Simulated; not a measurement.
# CsClO5Na5CdS, PBE: a self-consistent calculation at fixed positions

Program: an electronic-structure code (development build), plane waves with its own PAW datasets. The cell is a stack of two films. It was generated, and needn't be a real material.

## Input

Lengths are in Å, energies in eV and positions fractional. Keys for the starting density, mixing and convergence are left out.

```yaml
crystal:
  lattice:
    - [4.650846, 0.095408, -0.021279]
    - [0.170498, 4.558639, -0.060145]
    - [-0.062566, -0.175874, 13.829706]
  atoms:
    - { symbol: Cs, position: [0.812214, 0.234223, 0.076516] }
    - { symbol: Cl, position: [0.295202, 0.722561, 0.233006] }
    - { symbol: O, position: [0.372838, 0.398504, 0.246876] }
    - { symbol: O, position: [0.356086, 0.774804, 0.131763] }
    - { symbol: O, position: [0.961811, 0.753839, 0.253573] }
    - { symbol: O, position: [0.887441, 0.817334, 0.543398] }
    - { symbol: O, position: [0.879296, 0.786306, 0.887236] }
    - { symbol: Na, position: [0.355533, 0.793636, 0.562349] }
    - { symbol: Na, position: [0.878087, 0.275827, 0.566331] }
    - { symbol: Na, position: [0.369314, 0.770948, 0.857453] }
    - { symbol: Na, position: [0.884333, 0.297777, 0.849855] }
    - { symbol: Cd, position: [0.89025, 0.773088, 0.403814] }
    - { symbol: Na, position: [0.885835, 0.7861, 0.716203] }
    - { symbol: S, position: [0.416166, 0.27733, 0.712348] }
kpoints:
  mp_grid: { grid: [4, 4, 2], shift: [0.0, 0.5, 0.5] }
magnetization:
  spin_polarized: false
scf:
  occupations: { method: cold, width: 0.2204 }
  lower_state_search: "off"
hamiltonian:
  pseudopotentials: { kind: paw }
  xc: pbe
basis:
  ecutwfc: 420
```

## Result

- Free energy: -26173.7329 eV per cell, -1869.5524 eV per atom (its zero depends on the PAW datasets)
- Energy extrapolated to zero smearing: -26173.7666 eV per cell
- Valence electrons: 117
- k-points at the start of the run: 16
- Spin: not polarised

Electrons near each atom are the smooth valence density's integral over a sphere (radii in Å: Cs 1.40, Cl 1.28, O 0.95, Na 1.40, Cd 1.40, S 1.32). The spheres may overlap, only waves up to 11 Å⁻¹ are summed, and the values aren't ionic charges.

| Atom | Electrons |
|---|---|
| Cs 1 | 6.69 |
| Cl 2 | 8.72 |
| O 3 | 5.81 |
| O 4 | 5.90 |
| O 5 | 5.79 |
| O 6 | 5.65 |
| O 7 | 5.54 |
| Na 8 | 8.38 |
| Na 9 | 8.44 |
| Na 10 | 8.35 |
| Na 11 | 8.41 |
| Cd 12 | 18.96 |
| Na 13 | 8.33 |
| S 14 | 5.23 |

Long-wave Fourier components of the smooth valence density, as its integral over the cell times exp(-iG·r), in electrons:

| h k l | d, Å | Re | Im |
|---|---|---|---|
| 0 0 1 | 13.826 | -13.8 | 2.94 |
| 0 0 2 | 6.913 | -6.61 | 5.41 |
| 1 0 0 | 4.644 | 23.1 | 13.3 |
| 0 0 3 | 4.609 | -19.8 | 9.97 |
| 0 1 0 | 4.553 | 2.87 | 36.7 |
| 1 0 -1 | 4.413 | -5.08 | -9.30 |
| 1 0 1 | 4.392 | -20.5 | -7.40 |
| 0 1 -1 | 4.358 | -13.3 | -18.8 |
| 0 1 1 | 4.292 | 5.40 | -10.0 |
| 1 0 -2 | 3.869 | 18.3 | -1.70 |
| 0 1 -2 | 3.848 | 22.5 | -0.29 |
| 1 0 2 | 3.841 | -4.21 | 26.4 |
| 0 1 2 | 3.759 | -6.87 | -1.60 |
| 0 0 4 | 3.457 | -12.7 | -7.82 |

This state isn't known to be the ground state.
